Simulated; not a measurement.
# PtNi2Sn2F6CrAu, PBE: a self-consistent calculation at fixed positions

Program: an electronic-structure code (development build), plane waves with its own PAW datasets. The cell is a stack of two films. It was generated, and needn't be a real material.

## Input

Lengths are in Å, energies in eV and positions fractional. Keys for the starting density, mixing and convergence are left out.

```yaml
crystal:
  lattice:
    - [5.364319, 0.026039, -0.017693]
    - [-2.564532, -4.732617, 0.097262]
    - [-0.02625, -0.14982, 8.044015]
  atoms:
    - { symbol: Pt, position: [0.772407, 0.825743, 0.099536] }
    - { symbol: Ni, position: [0.796923, 0.307173, 0.308302] }
    - { symbol: Ni, position: [0.263157, 0.789625, 0.305721] }
    - { symbol: Sn, position: [0.413542, 0.203155, 0.107602] }
    - { symbol: Sn, position: [0.156891, 0.449578, 0.111556] }
    - { symbol: F, position: [0.002508, 0.42842, 0.535553] }
    - { symbol: F, position: [0.292745, 0.103982, 0.513971] }
    - { symbol: F, position: [0.685058, 0.807423, 0.511405] }
    - { symbol: F, position: [0.979683, 0.790353, 0.747574] }
    - { symbol: F, position: [0.680145, 0.092599, 0.745188] }
    - { symbol: F, position: [0.278459, 0.432542, 0.741611] }
    - { symbol: Cr, position: [0.973557, 0.110089, 0.63493] }
    - { symbol: Au, position: [0.66051, 0.441447, 0.892472] }
kpoints:
  mp_grid: { grid: [4, 4, 3], shift: [0.5, 0.0, 0.0] }
magnetization:
  spin_polarized: false
scf:
  occupations: { method: fermi_dirac }
  lower_state_search: "off"
hamiltonian:
  pseudopotentials: { kind: paw }
  xc: pbe
basis:
  ecutwfc: 420
```

## Result

- Free energy: -57619.4772 eV per cell, -4432.2675 eV per atom (its zero depends on the PAW datasets)
- Energy extrapolated to zero smearing: -57619.2432 eV per cell
- Valence electrons: 157
- k-points at the start of the run: 24
- Spin: not polarised

Electrons near each atom are the smooth valence density's integral over a sphere (radii in Å: Pt 1.40, Ni 1.38, Sn 1.40, F 0.96, Cr 1.40, Au 1.40). The spheres may overlap, only waves up to 11 Å⁻¹ are summed, and the values aren't ionic charges.

| Atom | Electrons |
|---|---|
| Pt 1 | 16.82 |
| Ni 2 | 17.56 |
| Ni 3 | 17.42 |
| Sn 4 | 13.06 |
| Sn 5 | 12.62 |
| F 6 | 6.71 |
| F 7 | 6.63 |
| F 8 | 6.63 |
| F 9 | 6.70 |
| F 10 | 6.71 |
| F 11 | 6.66 |
| Cr 12 | 14.60 |
| Au 13 | 18.19 |

Long-wave Fourier components of the smooth valence density, as its integral over the cell times exp(-iG·r), in electrons:

| h k l | d, Å | Re | Im |
|---|---|---|---|
| 0 0 1 | 8.040 | 5.41 | -14.5 |
| 0 1 0 | 4.718 | -5.00 | -13.6 |
| 1 0 0 | 4.704 | 9.55 | 13.8 |
| 1 -1 0 | 4.622 | -5.63 | -1.35 |
| 0 1 1 | 4.137 | -8.63 | 1.55 |
| 1 0 1 | 4.082 | -27.3 | 13.6 |
| 1 -1 -1 | 4.051 | 17.6 | -41.1 |
| 1 0 -1 | 4.039 | -6.52 | 4.96 |
| 0 0 2 | 4.020 | -13.9 | -15.2 |
| 0 1 -1 | 4.004 | -25.0 | 0.48 |
| 1 -1 1 | 3.965 | 15.7 | 14.5 |
| 0 1 2 | 3.118 | -4.54 | -17.6 |
| 1 0 2 | 3.074 | -15.3 | -10.3 |
| 1 -1 -2 | 3.071 | 0.11 | 28.3 |

This state isn't known to be the ground state.
